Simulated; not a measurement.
# Cu4Si2Pr2S8, PBE: a self-consistent calculation at fixed positions

Program: an electronic-structure code (development build), plane waves with its own PAW datasets. The cell is a known structure type with other elements put in, then strained and with its atoms displaced. It was generated, and needn't be a real material.

## Input

Lengths are in Å, energies in eV and positions fractional. Keys for the starting density, mixing and convergence are left out.

```yaml
crystal:
  lattice:
    - [7.911, -0.000373, 0.000257]
    - [-0.000318, 6.750693, 0.001147]
    - [0.00021, 0.001099, 6.464979]
  atoms:
    - { symbol: Cu, position: [0.256811, 0.179238, 0.497592] }
    - { symbol: Cu, position: [0.246216, 0.816632, 0.008228] }
    - { symbol: Cu, position: [0.733764, 0.190461, 0.49532] }
    - { symbol: Cu, position: [0.737212, 0.822278, 0.991228] }
    - { symbol: Si, position: [0.002384, 0.324903, 0.004793] }
    - { symbol: Si, position: [0.499345, 0.689283, 0.498063] }
    - { symbol: Pr, position: [0.998747, 0.639517, 0.486591] }
    - { symbol: Pr, position: [0.511955, 0.341198, 0.002546] }
    - { symbol: S, position: [0.229812, 0.170115, 0.094981] }
    - { symbol: S, position: [0.265176, 0.836317, 0.621349] }
    - { symbol: S, position: [0.768005, 0.169658, 0.136937] }
    - { symbol: S, position: [0.733692, 0.842942, 0.621249] }
    - { symbol: S, position: [0.010217, 0.297655, 0.664536] }
    - { symbol: S, position: [0.517883, 0.713471, 0.126101] }
    - { symbol: S, position: [0.016613, 0.634128, 0.104724] }
    - { symbol: S, position: [0.521223, 0.34571, 0.601604] }
kpoints:
  mp_grid: { grid: [3, 3, 3], shift: [0.0, 0.5, 0.0] }
magnetization:
  spin_polarized: false
scf:
  occupations: { method: fermi_dirac }
  lower_state_search: "off"
hamiltonian:
  pseudopotentials: { kind: paw }
  xc: pbe
basis:
  ecutwfc: 420
```

## Result

- Free energy: -48866.1847 eV per cell, -3054.1365 eV per atom (its zero depends on the PAW datasets)
- Energy extrapolated to zero smearing: -48865.6237 eV per cell
- Valence electrons: 158
- k-points at the start of the run: 14
- Spin: not polarised

Electrons near each atom are the smooth valence density's integral over a sphere (radii in Å: Cu 1.40, Si 1.40, Pr 1.40, S 1.32). The spheres may overlap, only waves up to 11 Å⁻¹ are summed, and the values aren't ionic charges.

| Atom | Electrons |
|---|---|
| Cu 1 | 18.35 |
| Cu 2 | 18.48 |
| Cu 3 | 18.69 |
| Cu 4 | 18.63 |
| Si 5 | 3.71 |
| Si 6 | 3.33 |
| Pr 7 | 10.65 |
| Pr 8 | 10.65 |
| S 9 | 5.51 |
| S 10 | 5.45 |
| S 11 | 5.51 |
| S 12 | 5.46 |
| S 13 | 5.51 |
| S 14 | 5.59 |
| S 15 | 5.58 |
| S 16 | 5.57 |

Long-wave Fourier components of the smooth valence density, as its integral over the cell times exp(-iG·r), in electrons:

| h k l | d, Å | Re | Im |
|---|---|---|---|
| 1 0 0 | 7.911 | -3.40 | 1.14 |
| 0 1 0 | 6.751 | 15.7 | -1.64 |
| 0 0 1 | 6.465 | 1.03 | -0.89 |
| 1 -1 0 | 5.135 | -4.62 | -9.47 |
| 1 1 0 | 5.135 | -1.81 | 7.67 |
| 1 0 1 | 5.006 | -9.66 | -0.85 |
| 1 0 -1 | 5.006 | -8.25 | -0.12 |
| 0 1 1 | 4.670 | 1.19 | 43.3 |
| 0 1 -1 | 4.668 | 0.54 | 41.9 |
| 1 -1 -1 | 4.022 | 7.96 | 1.49 |
| 1 1 1 | 4.021 | 6.59 | -3.50 |
| 1 -1 1 | 4.021 | 5.70 | 7.98 |
| 1 1 -1 | 4.020 | 5.06 | -1.08 |
| 2 0 0 | 3.955 | -44.9 | -9.66 |

This state isn't known to be the ground state.
